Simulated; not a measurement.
# Ti2O6Th, LC-ωPBE: a self-consistent calculation at fixed positions

Program: an electronic-structure code (development build), plane waves with its own PAW datasets. The cell matches entry 2310475 of the Crystallography Open Database, at 0.988 times its volume per atom.

## Input

Lengths are in Å, energies in eV and positions fractional. Keys for the starting density, mixing and convergence are left out.

```yaml
crystal:
  lattice:
    - [0.0, 3.808876, 0.0]
    - [4.891578, -1.904438, 0.0]
    - [-1.51108, 1.904438, -6.138955]
  atoms:
    - { symbol: Ti, position: [0.822, 0.2495, 0.6055] }
    - { symbol: Ti, position: [0.178, 0.7505, 0.3945] }
    - { symbol: O, position: [0.298, 0.185, 0.589] }
    - { symbol: O, position: [0.702, 0.815, 0.411] }
    - { symbol: Th, position: [0.0, 0.0, 0.0] }
    - { symbol: O, position: [0.974, 0.634, 0.686] }
    - { symbol: O, position: [0.026, 0.366, 0.314] }
    - { symbol: O, position: [0.66, 0.203, 0.883] }
    - { symbol: O, position: [0.34, 0.797, 0.117] }
kpoints:
  mp_grid: { grid: [3, 2, 2], shift: [0, 0, 0] }
magnetization:
  spin_polarized: false
scf:
  occupations: { method: gaussian, width: 0.1184 }
hamiltonian:
  pseudopotentials: { kind: paw }
  xc: lc_wpbe
basis:
  ecutwfc: 420
```

## Result

The hybrid ran on the mesh above. Its free energy and density were then corrected to a 5×4×3 mesh, by adding the change that a PBE run showed between the two meshes.

- Free energy: -21646.5055 eV per cell, -2405.1673 eV per atom (its zero depends on the PAW datasets)
- Valence electrons: 72
- k-points at the start of the run: 8
- Spin: not polarised

Electrons near each atom are the smooth valence density's integral over a sphere (radii in Å: Ti 1.40, O 0.95, Th 1.40). The spheres may overlap, only waves up to 11 Å⁻¹ are summed, and the values aren't ionic charges.

| Atom | Electrons |
|---|---|
| Ti 1 | 12.14 |
| Ti 2 | 12.14 |
| O 3 | 5.80 |
| O 4 | 5.80 |
| Th 5 | 8.50 |
| O 6 | 5.83 |
| O 7 | 5.83 |
| O 8 | 5.84 |
| O 9 | 5.84 |

Long-wave Fourier components of the smooth valence density, as its integral over the cell times exp(-iG·r), in electrons:

| h k l | d, Å | Re | Im |
|---|---|---|---|
| 0 0 1 | 6.139 | -13.0 | 0.00 |
| 0 1 0 | 4.750 | 7.37 | 0.00 |
| 0 1 -1 | 4.285 | -7.59 | 0.00 |
| 1 0 0 | 3.481 | 13.2 | 0.00 |
| 1 -1 1 | 3.481 | 13.2 | 0.00 |
| 0 1 1 | 3.385 | 19.9 | 0.00 |
| 1 0 1 | 3.320 | -16.2 | 0.00 |
| 1 -1 0 | 3.320 | -16.2 | 0.00 |
| 0 0 2 | 3.070 | 5.94 | 0.00 |
| 0 1 -2 | 2.915 | 17.0 | 0.00 |
| 1 0 -1 | 2.801 | 3.34 | 0.00 |
| 1 -1 2 | 2.801 | 3.34 | 0.00 |
| 1 0 2 | 2.565 | -5.11 | 0.00 |
| 1 -1 -1 | 2.565 | -5.11 | 0.00 |

This state isn't known to be the ground state.
